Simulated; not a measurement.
# Na2Sc2Se4, PBE: a self-consistent calculation at fixed positions

Program: an electronic-structure code (development build), plane waves with its own PAW datasets. The cell is strained, with displaced atoms. It was generated, and needn't be a real material.

## Input

Lengths are in Å, energies in eV and positions fractional. Keys for the starting density, mixing and convergence are left out.

```yaml
crystal:
  lattice:
    - [5.921413, 3.455257, 0.131266]
    - [-1.954183, 3.421272, 0.044763]
    - [2.049982, 1.286775, 7.199522]
  atoms:
    - { symbol: Na, position: [0.986383, 0.985683, 0.99441] }
    - { symbol: Na, position: [0.494987, 0.488593, 0.007165] }
    - { symbol: Sc, position: [0.00816, 0.501311, 0.496918] }
    - { symbol: Sc, position: [0.487605, 0.020652, 0.496363] }
    - { symbol: Se, position: [0.254216, 0.493738, 0.724931] }
    - { symbol: Se, position: [0.745704, 0.958304, 0.744859] }
    - { symbol: Se, position: [0.223187, 0.988669, 0.27044] }
    - { symbol: Se, position: [0.759583, 0.485904, 0.272865] }
kpoints:
  mp_grid: { grid: [3, 5, 3], shift: [0.5, 0.0, 0.0] }
magnetization:
  spin_polarized: false
scf:
  occupations: { method: fermi_dirac }
  lower_state_search: "off"
hamiltonian:
  pseudopotentials: { kind: paw }
  xc: pbe
basis:
  ecutwfc: 420
```

## Result

- Free energy: -29132.9759 eV per cell, -3641.6220 eV per atom (its zero depends on the PAW datasets)
- Energy extrapolated to zero smearing: -29132.9754 eV per cell
- Valence electrons: 104
- k-points at the start of the run: 23
- Spin: not polarised

Electrons near each atom are the smooth valence density's integral over a sphere (radii in Å: Na 1.40, Sc 1.40, Se 1.40). The spheres may overlap, only waves up to 11 Å⁻¹ are summed, and the values aren't ionic charges.

| Atom | Electrons |
|---|---|
| Na 1 | 8.27 |
| Na 2 | 8.26 |
| Sc 3 | 9.38 |
| Sc 4 | 9.32 |
| Se 5 | 15.07 |
| Se 6 | 15.02 |
| Se 7 | 15.10 |
| Se 8 | 15.06 |

Long-wave Fourier components of the smooth valence density, as its integral over the cell times exp(-iG·r), in electrons:

| h k l | d, Å | Re | Im |
|---|---|---|---|
| 0 0 1 | 7.151 | -9.52 | -0.37 |
| 1 0 0 | 6.457 | 2.55 | -0.51 |
| 1 0 1 | 5.875 | -0.51 | -0.17 |
| 1 0 -1 | 4.148 | -0.28 | 5.83 |
| 0 1 0 | 3.939 | -0.49 | 1.79 |
| 1 0 2 | 3.700 | -5.52 | 0.77 |
| 0 0 2 | 3.575 | -18.7 | 2.45 |
| 0 1 1 | 3.483 | -1.14 | 1.23 |
| 0 1 -1 | 3.418 | 4.61 | 0.73 |
| 2 0 1 | 3.403 | 3.07 | 0.37 |
| 1 1 0 | 3.365 | -0.24 | 2.55 |
| 1 -1 0 | 3.361 | 3.33 | -1.61 |
| 1 1 1 | 3.302 | -18.5 | -4.24 |
| 1 -1 1 | 3.243 | -18.4 | 5.96 |

This state isn't known to be the ground state.
